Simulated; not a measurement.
# Gd2Sb2, PBE: a self-consistent calculation at fixed positions

Program: an electronic-structure code (development build), plane waves with its own PAW datasets. The cell is strained, with displaced atoms. It was generated, and needn't be a real material.

## Input

Lengths are in Å, energies in eV and positions fractional. Keys for the starting density, mixing and convergence are left out.

```yaml
crystal:
  lattice:
    - [-3.146342, -0.002783, 3.115497]
    - [3.126558, 0.018358, 3.095713]
    - [0.021141, 6.230538, 0.015574]
  atoms:
    - { symbol: Gd, position: [0.003589, 0.982021, 0.992452], spin: 7.0 }
    - { symbol: Gd, position: [0.522652, 0.534532, 0.492941], spin: 7.0 }
    - { symbol: Sb, position: [0.981512, 0.988588, 0.50361] }
    - { symbol: Sb, position: [0.445761, 0.537291, 0.993242] }
kpoints:
  mp_grid: { grid: [4, 4, 3], shift: [0.0, 0.0, 0.0] }
magnetization:
  spin_polarized: true
scf:
  occupations: { method: fermi_dirac, width: 0.037 }
hamiltonian:
  pseudopotentials: { kind: paw }
  xc: pbe
basis:
  ecutwfc: 420
```

## Result

- Free energy: -31637.5858 eV per cell, -7909.3965 eV per atom (its zero depends on the PAW datasets)
- Energy extrapolated to zero smearing: -31637.5854 eV per cell
- Valence electrons: 66
- k-points at the start of the run: 26
- Spin: collinear
- Total spin moment of the cell: about 14.0 μB

Electrons near each atom are the smooth valence density's integral over a sphere (radii in Å: Gd 1.40, Sb 1.40). The spheres may overlap, only waves up to 11 Å⁻¹ are summed, and the values aren't ionic charges. The spin moments are the program's own, from other spheres that don't overlap.

| Atom | Electrons | Spin moment, μB |
|---|---|---|
| Gd 1 | 15.72 | 6.91 |
| Gd 2 | 15.70 | 6.92 |
| Sb 3 | 13.33 | -0.04 |
| Sb 4 | 13.34 | -0.04 |

Long-wave Fourier components of the smooth valence density, as the integral over the cell of the density times exp(-iG·r), in electrons:

| h k l | d, Å | Re | Im |
|---|---|---|---|
| 0 0 1 | 6.230 | -0.01 | 0.91 |
| 1 0 0 | 4.428 | 0.72 | -0.93 |
| 0 1 0 | 4.399 | 0.53 | 7.96 |
| 1 0 -1 | 3.611 | 3.63 | -7.54 |
| 0 1 1 | 3.608 | 3.18 | 1.32 |
| 1 0 1 | 3.607 | 4.04 | -5.71 |
| 0 1 -1 | 3.580 | 3.31 | -0.46 |
| 1 -1 0 | 3.136 | 38.3 | 4.81 |
| 0 0 2 | 3.115 | 39.7 | 2.32 |
| 1 1 0 | 3.106 | 38.7 | -0.07 |
| 1 -1 -1 | 2.809 | -1.36 | 1.62 |
| 1 -1 1 | 2.794 | -1.56 | 2.65 |
| 1 1 1 | 2.785 | 0.46 | 4.19 |
| 1 1 -1 | 2.774 | 0.98 | 2.99 |

This state isn't known to be the ground state.
